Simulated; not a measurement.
# TlMo3, PBE with spin-orbit coupling: a self-consistent calculation at fixed positions

Program: an electronic-structure code (development build), plane waves with its own PAW datasets. The cell is a known structure type with other elements put in, at an estimated volume. It was generated, and needn't be a real material.

## Input

Lengths are in Å, energies in eV and positions fractional. Keys for the starting density, mixing and convergence are left out.

```yaml
crystal:
  lattice:
    - [4.38496344, 0.0, 0.0]
    - [0.0, 4.38496344, 0.0]
    - [0.0, 0.0, 4.38496344]
  atoms:
    - { symbol: Tl, position: [0.0, 0.0, 0.0] }
    - { symbol: Mo, position: [0.0, 0.5, 0.5], spin: 2, spin_axis: [0.51772, -0.14404, 0.84334] }
    - { symbol: Mo, position: [0.5, 0.0, 0.5], spin: 2, spin_axis: [0.51772, -0.14404, 0.84334] }
    - { symbol: Mo, position: [0.5, 0.5, 0.0], spin: 2, spin_axis: [0.51772, -0.14404, 0.84334] }
kpoints:
  mp_grid: { grid: [4, 4, 4], shift: [0.0, 0.0, 0.0] }
magnetization:
  noncollinear: true
  spin_orbit: true
scf:
  occupations: { method: cold, width: 0.0229 }
hamiltonian:
  pseudopotentials: { kind: paw_fr }
  xc: pbe
basis:
  ecutwfc: 420
```

## Result

- Free energy: -26347.6986 eV per cell, -6586.9246 eV per atom (its zero depends on the PAW datasets)
- Energy extrapolated to zero smearing: -26347.6986 eV per cell
- Valence electrons: 55
- k-points at the start of the run: 36
- Spin: spinor wavefunctions
- Total spin moment of the cell: about (0.0, 0.0, -0.1) μB

Electrons near each atom are the smooth valence density's integral over a sphere (radii in Å: Tl 1.40, Mo 1.40). The spheres may overlap, only waves up to 11 Å⁻¹ are summed, and the values aren't ionic charges. The spin moments are the program's own, under a smooth weight round each atom that overlaps its neighbours', so an atom can show some of a neighbour's spin and they needn't add up to the total.

| Atom | Electrons | Spin moment (x, y, z), μB |
|---|---|---|
| Tl 1 | 11.43 | 0.00, 0.00, 0.00 |
| Mo 2 | 12.27 | 0.19, 0.00, -0.16 |
| Mo 3 | 12.27 | 0.08, 0.00, 0.18 |
| Mo 4 | 12.27 | -0.29, 0.00, -0.07 |

Long-wave Fourier components of the smooth valence density, as its integral over the cell times exp(-iG·r), in electrons:

| h k l | d, Å | Re | Im |
|---|---|---|---|
| 0 0 1 | 4.385 | -0.96 | 0.00 |
| 0 1 0 | 4.385 | -0.96 | 0.00 |
| 1 0 0 | 4.385 | -0.96 | 0.00 |
| 0 1 1 | 3.101 | -0.72 | 0.00 |
| 0 1 -1 | 3.101 | -0.72 | 0.00 |
| 1 0 1 | 3.101 | -0.71 | 0.00 |
| 1 0 -1 | 3.101 | -0.72 | 0.00 |
| 1 1 0 | 3.101 | -0.71 | 0.00 |
| 1 -1 0 | 3.101 | -0.71 | 0.00 |
| 1 1 1 | 2.532 | 24.2 | 0.00 |
| 1 1 -1 | 2.532 | 24.2 | 0.00 |
| 1 -1 1 | 2.532 | 24.2 | 0.00 |
| 1 -1 -1 | 2.532 | 24.2 | 0.00 |
| 0 0 2 | 2.192 | 19.6 | 0.00 |

This state isn't known to be the ground state.
